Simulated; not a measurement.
# Au3Y3In3, a composed functional: a self-consistent calculation at fixed positions

Program: an electronic-structure code (development build), plane waves with its own PAW datasets. The cell matches entry 1510198 of the Crystallography Open Database, at 1.041 times its volume per atom.

## Input

Lengths are in Å, energies in eV and positions fractional. Keys for the starting density, mixing and convergence are left out.

```yaml
crystal:
  lattice:
    - [3.896822, 6.749493, 0.0]
    - [-3.896822, 6.749493, 0.0]
    - [0.0, 0.0, 3.959143]
  atoms:
    - { symbol: Au, position: [0.3333, 0.3334, 0.0] }
    - { symbol: Au, position: [0.6667, 0.6666, 0.0] }
    - { symbol: "Y", position: [0.585, 0.415, 0.5] }
    - { symbol: "Y", position: [0.415, 0.0, 0.5] }
    - { symbol: "Y", position: [0.0, 0.585, 0.5] }
    - { symbol: Au, position: [0.0, 0.0, 0.5] }
    - { symbol: In, position: [0.245, 0.755, 0.0] }
    - { symbol: In, position: [0.755, 0.0, 0.0] }
    - { symbol: In, position: [0.0, 0.245, 0.0] }
kpoints:
  mp_grid: { grid: [2, 2, 3], shift: [0, 0, 0] }
magnetization:
  spin_polarized: false
scf:
  occupations: { method: fermi_dirac, width: 0.0424 }
hamiltonian:
  pseudopotentials: { kind: paw }
  xc:
    exchange: pbe
    correlation: pbe
    exx: { coeff: 0.413, omega: 0.191 }
basis:
  ecutwfc: 420
```

## Result

The hybrid ran on the mesh above. Its free energy and density were then corrected to a 3×3×5 mesh, by adding the change that a PBE run showed between the two meshes.

- Free energy: -67841.5138 eV per cell, -7537.9460 eV per atom (its zero depends on the PAW datasets)
- Valence electrons: 129
- k-points at the start of the run: 6
- Spin: not polarised

Electrons near each atom are the smooth valence density's integral over a sphere (radii in Å: Au 1.40, Y 1.40, In 1.40). The spheres may overlap, only waves up to 11 Å⁻¹ are summed, and the values aren't ionic charges.

| Atom | Electrons |
|---|---|
| Au 1 | 17.96 |
| Au 2 | 17.96 |
| Y 3 | 8.71 |
| Y 4 | 8.71 |
| Y 5 | 8.71 |
| Au 6 | 18.09 |
| In 7 | 11.53 |
| In 8 | 11.53 |
| In 9 | 11.53 |

Long-wave Fourier components of the smooth valence density, as its integral over the cell times exp(-iG·r), in electrons:

| h k l | d, Å | Re | Im |
|---|---|---|---|
| 0 1 0 | 6.750 | 5.53 | 0.00 |
| 1 1 0 | 6.750 | 5.55 | 0.00 |
| 1 0 0 | 6.750 | 5.55 | 0.00 |
| 0 0 1 | 3.959 | 21.9 | 0.00 |
| 1 2 0 | 3.897 | 25.7 | 5.16 |
| 1 -1 0 | 3.897 | 25.7 | 5.16 |
| 2 1 0 | 3.897 | 25.7 | -5.16 |
| 0 1 1 | 3.415 | -12.9 | 0.00 |
| 0 1 -1 | 3.415 | -12.9 | 0.00 |
| 1 1 1 | 3.415 | -12.9 | 0.00 |
| 1 1 -1 | 3.415 | -12.9 | 0.00 |
| 1 0 1 | 3.415 | -12.9 | 0.00 |
| 1 0 -1 | 3.415 | -12.9 | 0.00 |
| 0 2 0 | 3.375 | 3.08 | 0.00 |

This state isn't known to be the ground state.
